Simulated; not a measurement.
# Cr4O8H4, PBE: a self-consistent calculation at fixed positions

Program: an electronic-structure code (development build), plane waves with its own PAW datasets. The cell is a slab in vacuum. It was generated, and needn't be a real material.

## Input

Lengths are in Å, energies in eV and positions fractional. Keys for the starting density, mixing and convergence are left out.

```yaml
crystal:
  lattice:
    - [4.980569, 0.0, 0.0]
    - [-0.177344, 4.344546, 0.0]
    - [0.0, 0.0, 14.542834]
  atoms:
    - { symbol: Cr, position: [0.041844, 0.229667, 0.154852] }
    - { symbol: Cr, position: [0.057615, 0.243623, 0.364563] }
    - { symbol: Cr, position: [0.519375, 0.768158, 0.050909] }
    - { symbol: Cr, position: [0.523511, 0.762113, 0.268163] }
    - { symbol: O, position: [0.336568, 0.468696, 0.16125] }
    - { symbol: O, position: [0.372657, 0.496033, 0.368915] }
    - { symbol: O, position: [0.839832, 0.516317, 0.053205] }
    - { symbol: O, position: [0.875644, 0.532238, 0.263324] }
    - { symbol: O, position: [0.652817, 0.006323, 0.15608] }
    - { symbol: O, position: [0.681207, 0.998029, 0.366258] }
    - { symbol: O, position: [0.122459, 0.993209, 0.055562] }
    - { symbol: O, position: [0.16296, 0.004427, 0.261103] }
    - { symbol: H, position: [0.529173, 0.190979, 0.153746] }
    - { symbol: H, position: [0.549916, 0.207074, 0.363322] }
    - { symbol: H, position: [0.017395, 0.809247, 0.054811] }
    - { symbol: H, position: [0.045935, 0.811279, 0.263807] }
kpoints:
  mp_grid: { grid: [4, 4, 1], shift: [0.0, 0.5, 0.0] }
magnetization:
  spin_polarized: false
scf:
  occupations: { method: fermi_dirac }
  lower_state_search: "off"
hamiltonian:
  pseudopotentials: { kind: paw }
  xc: pbe
basis:
  ecutwfc: 420
```

## Result

- Free energy: -18107.2449 eV per cell, -1131.7028 eV per atom (its zero depends on the PAW datasets)
- Energy extrapolated to zero smearing: -18106.8498 eV per cell
- Valence electrons: 108
- k-points at the start of the run: 8
- Spin: not polarised

Electrons near each atom are the smooth valence density's integral over a sphere (radii in Å: Cr 1.40, O 0.95, H 0.66). The spheres may overlap, only waves up to 11 Å⁻¹ are summed, and the values aren't ionic charges.

| Atom | Electrons |
|---|---|
| Cr 1 | 14.35 |
| Cr 2 | 13.56 |
| Cr 3 | 13.25 |
| Cr 4 | 13.75 |
| O 5 | 5.67 |
| O 6 | 5.61 |
| O 7 | 5.54 |
| O 8 | 5.60 |
| O 9 | 5.85 |
| O 10 | 5.71 |
| O 11 | 5.90 |
| O 12 | 5.91 |
| H 13 | 0.93 |
| H 14 | 0.74 |
| H 15 | 1.18 |
| H 16 | 1.03 |

Long-wave Fourier components of the smooth valence density, as its integral over the cell times exp(-iG·r), in electrons:

| h k l | d, Å | Re | Im |
|---|---|---|---|
| 0 0 1 | 14.543 | 19.6 | -76.9 |
| 0 0 2 | 7.271 | -17.4 | -8.87 |
| 1 0 0 | 4.976 | 0.61 | -2.99 |
| 0 0 3 | 4.848 | 15.5 | -15.0 |
| 1 0 1 | 4.708 | -6.00 | 0.54 |
| 1 0 -1 | 4.708 | 0.67 | 3.81 |
| 0 1 0 | 4.345 | 4.98 | 0.36 |
| 0 1 1 | 4.163 | -0.89 | 7.18 |
| 0 1 -1 | 4.163 | 5.08 | 14.2 |
| 1 0 2 | 4.107 | -0.74 | 3.02 |
| 1 0 -2 | 4.107 | -2.49 | 2.39 |
| 0 1 2 | 3.730 | 3.68 | 1.79 |
| 0 1 -2 | 3.730 | -4.86 | 5.75 |
| 0 0 4 | 3.636 | -10.5 | -18.1 |

This state isn't known to be the ground state.
